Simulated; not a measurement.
# Fe2Li2Tl2, r2SCAN: a self-consistent calculation at fixed positions

Program: an electronic-structure code (development build), plane waves with its own PAW datasets. The cell is a known structure type with other elements put in, at an estimated volume. It was generated, and needn't be a real material.

## Input

Lengths are in Å, energies in eV and positions fractional. Keys for the starting density, mixing and convergence are left out.

```yaml
crystal:
  lattice:
    - [4.060239, 0.0, 0.0]
    - [0.0, 4.060239, 0.0]
    - [0.0, 0.0, 6.826923]
  atoms:
    - { symbol: Fe, position: [0.0, 0.0, 0.0] }
    - { symbol: Fe, position: [0.5, 0.5, 0.0] }
    - { symbol: Li, position: [0.5, 0.0, 0.76] }
    - { symbol: Li, position: [0.0, 0.5, 0.24] }
    - { symbol: Tl, position: [0.5, 0.0, 0.24] }
    - { symbol: Tl, position: [0.0, 0.5, 0.76] }
kpoints:
  mp_grid: { grid: [5, 5, 3], shift: [0.5, 0.5, 0.0] }
magnetization:
  spin_polarized: false
scf:
  occupations: { method: fermi_dirac }
  lower_state_search: "off"
hamiltonian:
  pseudopotentials: { kind: paw }
  xc: r2scan
basis:
  ecutwfc: 500
```

## Result

- Free energy: -32294.6993 eV per cell, -5382.4499 eV per atom (its zero depends on the PAW datasets)
- Energy extrapolated to zero smearing: -32294.5149 eV per cell
- Valence electrons: 64
- k-points at the start of the run: 12
- Spin: not polarised

Electrons near each atom are the smooth valence density's integral over a sphere (radii in Å: Fe 1.40, Li 1.40, Tl 1.40). The spheres may overlap, only waves up to 11 Å⁻¹ are summed, and the values aren't ionic charges.

| Atom | Electrons |
|---|---|
| Fe 1 | 15.68 |
| Fe 2 | 15.68 |
| Li 3 | 2.87 |
| Li 4 | 2.87 |
| Tl 5 | 11.50 |
| Tl 6 | 11.50 |

Long-wave Fourier components of the smooth valence density, as its integral over the cell times exp(-iG·r), in electrons:

| h k l | d, Å | Re | Im |
|---|---|---|---|
| 0 0 1 | 6.827 | 31.6 | 0.00 |
| 0 1 1 | 3.490 | 0.00 | -12.0 |
| 0 1 -1 | 3.490 | 0.00 | 12.0 |
| 1 0 1 | 3.490 | 0.00 | 12.0 |
| 1 0 -1 | 3.490 | 0.00 | -12.0 |
| 0 0 2 | 3.413 | 4.94 | 0.00 |
| 1 1 0 | 2.871 | 5.70 | 0.00 |
| 1 -1 0 | 2.871 | 5.70 | 0.00 |
| 1 1 1 | 2.647 | 20.1 | 0.00 |
| 1 1 -1 | 2.647 | 20.1 | 0.00 |
| 1 -1 1 | 2.647 | 20.1 | 0.00 |
| 1 -1 -1 | 2.647 | 20.1 | 0.00 |
| 0 1 2 | 2.613 | 0.00 | -0.89 |
| 0 1 -2 | 2.613 | 0.00 | 0.89 |

This state isn't known to be the ground state.
